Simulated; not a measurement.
# CsIAu, a composed functional: a self-consistent calculation at fixed positions

Program: an electronic-structure code (development build), plane waves with its own PAW datasets. The system is an isolated atom, molecule or cluster in a periodic box.

## Input

Lengths are in Å, energies in eV and positions fractional. Keys for the starting density, mixing and convergence are left out.

```yaml
crystal:
  lattice:
    - [15.955601, 0.0, 0.0]
    - [0.0, 13.002608, 0.0]
    - [0.0, 0.0, 11.637428]
  atoms:
    - { symbol: Cs, position: [0.658066329, 0.457846007, 0.517527049] }
    - { symbol: I, position: [0.422348818, 0.580410534, 0.468811282] }
    - { symbol: Au, position: [0.341933671, 0.419589466, 0.531188718] }
kpoints:
  mp_grid: { grid: [1, 1, 1], shift: [0, 0, 0] }
magnetization:
  spin_polarized: true
scf:
  occupations: { method: gaussian, width: 0.0146 }
hamiltonian:
  pseudopotentials: { kind: paw }
  xc: { preset: r2scan0, exx: 0.371 }
basis:
  ecutwfc: 500
```

## Result

- Free energy: -26373.0724 eV per cell, -8791.0241 eV per atom (its zero depends on the PAW datasets)
- Valence electrons: 45
- k-points at the start of the run: 1
- Spin: collinear
- Total spin moment of the cell: about 1.0 μB

Electrons near each atom are the smooth valence density's integral over a sphere (radii in Å: Cs 1.40, I 1.40, Au 1.40). The spheres may overlap, only waves up to 11 Å⁻¹ are summed, and the values aren't ionic charges. The spin moments are the program's own, from other spheres that don't overlap.

| Atom | Electrons | Spin moment, μB |
|---|---|---|
| Cs 1 | 6.66 | 0.00 |
| I 2 | 15.13 | 0.10 |
| Au 3 | 17.78 | 0.18 |

Long-wave Fourier components of the smooth valence density, as its integral over the cell times exp(-iG·r), in electrons:

| h k l | d, Å | Re | Im |
|---|---|---|---|
| 1 0 0 | 15.956 | -29.8 | -17.3 |
| 0 1 0 | 13.003 | -38.6 | -3.02 |
| 0 0 1 | 11.637 | -42.2 | 1.25 |
| 1 1 0 | 10.079 | 23.3 | 13.0 |
| 1 -1 0 | 10.079 | 27.6 | 15.2 |
| 1 0 1 | 9.402 | 28.8 | 16.7 |
| 1 0 -1 | 9.402 | 27.1 | 15.9 |
| 0 1 1 | 8.671 | 39.7 | 1.76 |
| 0 1 -1 | 8.671 | 32.8 | 3.97 |
| 2 0 0 | 7.978 | -1.04 | 23.0 |
| 1 1 1 | 7.619 | -24.8 | -14.6 |
| 1 1 -1 | 7.619 | -18.8 | -10.1 |
| 1 -1 1 | 7.619 | -24.3 | -12.8 |
| 1 -1 -1 | 7.619 | -27.7 | -16.0 |

This state isn't known to be the ground state.
